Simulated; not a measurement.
# SiTiB2O5, a composed functional: a self-consistent calculation at fixed positions

Program: an electronic-structure code (development build), plane waves with its own PAW datasets. The cell is a crystal's, with a point defect. It was generated, and needn't be a real material.

## Input

Lengths are in Å, energies in eV and positions fractional. Keys for the starting density, mixing and convergence are left out.

```yaml
crystal:
  lattice:
    - [2.315834, 4.017202, -0.02061]
    - [-2.317183, 4.017981, -0.004364]
    - [-2.334406, 1.323899, 5.089612]
  atoms:
    - { symbol: Si, position: [0.998898, 0.989627, 0.003925] }
    - { symbol: Ti, position: [0.50087, 0.99098, 0.509258] }
    - { symbol: B, position: [0.780531, 0.458143, 0.303192] }
    - { symbol: B, position: [0.225565, 0.542535, 0.691898] }
    - { symbol: O, position: [0.06459, 0.294617, 0.284038] }
    - { symbol: O, position: [0.638431, 0.787395, 0.29429] }
    - { symbol: O, position: [0.912468, 0.715251, 0.714382] }
    - { symbol: O, position: [0.36507, 0.213441, 0.709988] }
    - { symbol: O, position: [0.430998, 0.64439, 0.716297] }
kpoints:
  mp_grid: { grid: [5, 5, 4], shift: [0.0, 0.5, 0.5] }
magnetization:
  spin_polarized: false
scf:
  occupations: { method: gaussian, width: 0.1413 }
  lower_state_search: "off"
hamiltonian:
  pseudopotentials: { kind: paw }
  xc: { exchange: r2scan, correlation: pbesol }
basis:
  ecutwfc: 500
```

## Result

- Free energy: -6313.4056 eV per cell, -701.4895 eV per atom (its zero depends on the PAW datasets)
- Energy extrapolated to zero smearing: -6313.4055 eV per cell
- Valence electrons: 52
- k-points at the start of the run: 50
- Spin: not polarised

Electrons near each atom are the smooth valence density's integral over a sphere (radii in Å: Si 1.40, Ti 1.40, B 1.15, O 0.95). The spheres may overlap, only waves up to 11 Å⁻¹ are summed, and the values aren't ionic charges.

| Atom | Electrons |
|---|---|
| Si 1 | 2.41 |
| Ti 2 | 13.57 |
| B 3 | 5.64 |
| B 4 | 6.57 |
| O 5 | 6.17 |
| O 6 | 6.06 |
| O 7 | 6.12 |
| O 8 | 6.12 |
| O 9 | 6.11 |

Long-wave Fourier components of the smooth valence density, as its integral over the cell times exp(-iG·r), in electrons:

| h k l | d, Å | Re | Im |
|---|---|---|---|
| 0 0 1 | 5.085 | -15.2 | 5.83 |
| 1 1 0 | 3.891 | -17.7 | -2.84 |
| 0 1 1 | 3.885 | -10.1 | -3.60 |
| 1 0 0 | 3.872 | -8.75 | -1.30 |
| 1 0 -1 | 3.565 | 2.34 | 5.44 |
| 0 1 0 | 3.548 | 3.16 | 4.43 |
| 1 1 1 | 3.546 | -0.07 | 4.44 |
| 1 1 -1 | 2.775 | 19.9 | -2.18 |
| 0 1 2 | 2.769 | 12.8 | -2.27 |
| 1 0 1 | 2.752 | 14.0 | -4.47 |
| 0 0 2 | 2.543 | -12.8 | -2.36 |
| 1 0 -2 | 2.440 | -1.16 | -1.03 |
| 0 1 -1 | 2.426 | -1.13 | 0.58 |
| 1 1 2 | 2.423 | 6.33 | 0.63 |

This state isn't known to be the ground state.
